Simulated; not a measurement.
# Yb4Pt4, r2SCAN: a self-consistent calculation at fixed positions

Program: an electronic-structure code (development build), plane waves with its own PAW datasets. The cell is a slab in vacuum. It was generated, and needn't be a real material.

## Input

Lengths are in Å, energies in eV and positions fractional. Keys for the starting density, mixing and convergence are left out.

```yaml
crystal:
  lattice:
    - [7.19159, 0.0, 0.0]
    - [0.15804, 7.204872, 0.0]
    - [0.0, 0.0, 19.47664975]
  atoms:
    - { symbol: Yb, position: [0.185068, 0.082231, 0.4368829] }
    - { symbol: Yb, position: [0.307422, 0.595007, 0.43642003] }
    - { symbol: Yb, position: [0.692412, 0.220735, 0.47678917] }
    - { symbol: Yb, position: [0.816199, 0.722432, 0.47480867] }
    - { symbol: Pt, position: [0.042139, 0.406088, 0.52865739] }
    - { symbol: Pt, position: [0.455929, 0.918154, 0.52678949] }
    - { symbol: Pt, position: [0.540974, 0.532182, 0.56163466] }
    - { symbol: Pt, position: [0.96251, 0.034968, 0.56357997] }
kpoints:
  mp_grid: { grid: [3, 3, 1], shift: [0.0, 0.5, 0.0] }
magnetization:
  spin_polarized: false
scf:
  occupations: { method: fermi_dirac }
  lower_state_search: standard
hamiltonian:
  pseudopotentials: { kind: paw }
  xc: r2scan
efield:
  axis: 3
  dipole_correction: true
basis:
  ecutwfc: 500
```

## Result

- Free energy: -105368.0033 eV per cell, -13171.0004 eV per atom (its zero depends on the PAW datasets)
- Energy extrapolated to zero smearing: -105367.6507 eV per cell
- Valence electrons: 168
- k-points at the start of the run: 5
- Spin: not polarised

Electrons near each atom are the smooth valence density's integral over a sphere (radii in Å: Yb 1.40, Pt 1.40). The spheres may overlap, only waves up to 11 Å⁻¹ are summed, and the values aren't ionic charges.

| Atom | Electrons |
|---|---|
| Yb 1 | 21.98 |
| Yb 2 | 21.96 |
| Yb 3 | 21.97 |
| Yb 4 | 21.95 |
| Pt 5 | 16.82 |
| Pt 6 | 16.83 |
| Pt 7 | 16.79 |
| Pt 8 | 16.81 |

Long-wave Fourier components of the smooth valence density, as the integral over the cell of the density times exp(-iG·r), in electrons:

| h k l | d, Å | Re | Im |
|---|---|---|---|
| 0 0 1 | 19.477 | -158 | -5.59 |
| 0 0 2 | 9.738 | 132 | 10.2 |
| 0 1 0 | 7.205 | 1.78 | 0.21 |
| 1 0 0 | 7.190 | 2.22 | -0.85 |
| 0 1 1 | 6.757 | -0.33 | -0.31 |
| 0 1 -1 | 6.757 | -2.97 | 0.11 |
| 1 0 1 | 6.745 | -13.1 | -1.59 |
| 1 0 -1 | 6.745 | 9.09 | -1.11 |
| 0 0 3 | 6.492 | -95.6 | -13.3 |
| 0 1 2 | 5.792 | -1.05 | 0.25 |
| 0 1 -2 | 5.792 | 3.70 | -0.63 |
| 1 0 2 | 5.784 | 20.2 | 7.83 |
| 1 0 -2 | 5.784 | -17.5 | 6.85 |
| 1 1 0 | 5.146 | 15.7 | -15.0 |

This state isn't known to be the ground state.
